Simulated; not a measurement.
# W2Cu2O7, PBE: a self-consistent calculation at fixed positions

Program: an electronic-structure code (development build), plane waves with its own PAW datasets. The cell is a crystal's, with a point defect. It was generated, and needn't be a real material.

## Input

Lengths are in Å, energies in eV and positions fractional. Keys for the starting density, mixing and convergence are left out.

```yaml
crystal:
  lattice:
    - [4.869048, -0.05544, 0.014431]
    - [0.687703, 5.764317, -0.005679]
    - [-0.20125, -0.12923, 4.964706]
  atoms:
    - { symbol: W, position: [0.017596, 0.172915, 0.246293] }
    - { symbol: W, position: [0.975581, 0.821357, 0.740939] }
    - { symbol: Cu, position: [0.493534, 0.654317, 0.249487] }
    - { symbol: Cu, position: [0.504005, 0.337503, 0.750442] }
    - { symbol: O, position: [0.240417, 0.352291, 0.42929] }
    - { symbol: O, position: [0.750761, 0.64379, 0.565023] }
    - { symbol: O, position: [0.217438, 0.883035, 0.423727] }
    - { symbol: O, position: [0.738698, 0.380367, 0.099811] }
    - { symbol: O, position: [0.25731, 0.616025, 0.912987] }
    - { symbol: O, position: [0.775182, 0.906454, 0.047799] }
    - { symbol: O, position: [0.218082, 0.09734, 0.94334] }
kpoints:
  mp_grid: { grid: [4, 3, 4], shift: [0.0, 0.0, 0.5] }
magnetization:
  spin_polarized: false
scf:
  occupations: { method: fermi_dirac }
  lower_state_search: "off"
hamiltonian:
  pseudopotentials: { kind: paw }
  xc: pbe
basis:
  ecutwfc: 420
```

## Result

- Free energy: -37989.9095 eV per cell, -3453.6281 eV per atom (its zero depends on the PAW datasets)
- Energy extrapolated to zero smearing: -37989.8783 eV per cell
- Valence electrons: 108
- k-points at the start of the run: 24
- Spin: not polarised

Electrons near each atom are the smooth valence density's integral over a sphere (radii in Å: W 1.40, Cu 1.40, O 0.95). The spheres may overlap, only waves up to 11 Å⁻¹ are summed, and the values aren't ionic charges.

| Atom | Electrons |
|---|---|
| W 1 | 13.31 |
| W 2 | 13.18 |
| Cu 3 | 18.75 |
| Cu 4 | 18.42 |
| O 5 | 5.73 |
| O 6 | 5.76 |
| O 7 | 5.70 |
| O 8 | 5.72 |
| O 9 | 5.67 |
| O 10 | 5.71 |
| O 11 | 5.70 |

Long-wave Fourier components of the smooth valence density, as its integral over the cell times exp(-iG·r), in electrons:

| h k l | d, Å | Re | Im |
|---|---|---|---|
| 0 1 0 | 5.770 | -10.5 | 3.17 |
| 0 0 1 | 4.965 | 4.43 | -2.76 |
| 1 0 0 | 4.838 | -10.4 | -5.12 |
| 1 1 0 | 3.918 | 23.0 | -2.32 |
| 0 1 -1 | 3.816 | -3.29 | -2.71 |
| 0 1 1 | 3.713 | 10.9 | -4.41 |
| 1 -1 0 | 3.528 | 31.0 | -4.20 |
| 1 0 -1 | 3.526 | 0.67 | 4.51 |
| 1 0 1 | 3.408 | -1.28 | 3.46 |
| 1 1 -1 | 3.147 | 43.6 | 5.69 |
| 1 1 1 | 3.008 | -31.9 | -0.71 |
| 1 -1 -1 | 2.886 | -37.5 | 3.27 |
| 0 2 0 | 2.885 | -17.7 | 3.35 |
| 1 -1 1 | 2.865 | 31.2 | 5.10 |

This state isn't known to be the ground state.
